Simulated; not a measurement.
# Pt7Au, r2SCAN: a self-consistent calculation at fixed positions

Program: an electronic-structure code (development build), plane waves with its own PAW datasets. The cell is a known structure type with other elements put in, at an estimated volume. It was generated, and needn't be a real material.

## Input

Lengths are in Å, energies in eV and positions fractional. Keys for the starting density, mixing and convergence are left out.

```yaml
crystal:
  lattice:
    - [0.0, 3.975557, 3.975557]
    - [3.975557, 0.0, 3.975557]
    - [3.975557, 3.975557, 0.0]
  atoms:
    - { symbol: Pt, position: [0.5, 0.5, 0.5] }
    - { symbol: Pt, position: [0.5, 0.0, 0.0] }
    - { symbol: Pt, position: [0.5, 0.0, 0.5] }
    - { symbol: Pt, position: [0.0, 0.5, 0.5] }
    - { symbol: Pt, position: [0.0, 0.5, 0.0] }
    - { symbol: Pt, position: [0.5, 0.5, 0.0] }
    - { symbol: Pt, position: [0.0, 0.0, 0.5] }
    - { symbol: Au, position: [0.0, 0.0, 0.0] }
kpoints:
  mp_grid: { grid: [4, 4, 4], shift: [0.0, 0.0, 0.0] }
magnetization:
  spin_polarized: false
scf:
  occupations: { method: cold, width: 0.0109 }
  lower_state_search: "off"
hamiltonian:
  pseudopotentials: { kind: paw }
  xc: r2scan
basis:
  ecutwfc: 500
```

## Result

- Free energy: -100920.6436 eV per cell, -12615.0804 eV per atom (its zero depends on the PAW datasets)
- Energy extrapolated to zero smearing: -100920.6436 eV per cell
- Valence electrons: 145
- k-points at the start of the run: 8
- Spin: not polarised

Electrons near each atom are the smooth valence density's integral over a sphere (radii in Å: Pt 1.40, Au 1.40). The spheres may overlap, only waves up to 11 Å⁻¹ are summed, and the values aren't ionic charges.

| Atom | Electrons |
|---|---|
| Pt 1 | 16.99 |
| Pt 2 | 17.01 |
| Pt 3 | 17.01 |
| Pt 4 | 17.01 |
| Pt 5 | 17.01 |
| Pt 6 | 17.01 |
| Pt 7 | 17.01 |
| Au 8 | 18.03 |

Long-wave Fourier components of the smooth valence density, as its integral over the cell times exp(-iG·r), in electrons:

| h k l | d, Å | Re | Im |
|---|---|---|---|
| 0 0 1 | 4.591 | 0.96 | 0.00 |
| 0 1 0 | 4.591 | 0.96 | 0.00 |
| 1 0 0 | 4.591 | 0.96 | 0.00 |
| 1 1 1 | 4.591 | 0.96 | 0.00 |
| 0 1 1 | 3.976 | 0.92 | 0.00 |
| 1 0 1 | 3.976 | 0.92 | 0.00 |
| 1 1 0 | 3.976 | 0.92 | 0.00 |
| 0 1 -1 | 2.811 | 0.84 | 0.00 |
| 1 0 -1 | 2.811 | 0.84 | 0.00 |
| 1 1 2 | 2.811 | 0.84 | 0.00 |
| 1 2 1 | 2.811 | 0.84 | 0.00 |
| 1 -1 0 | 2.811 | 0.84 | 0.00 |
| 2 1 1 | 2.811 | 0.84 | 0.00 |
| 0 1 2 | 2.397 | 0.79 | 0.00 |

This state isn't known to be the ground state.
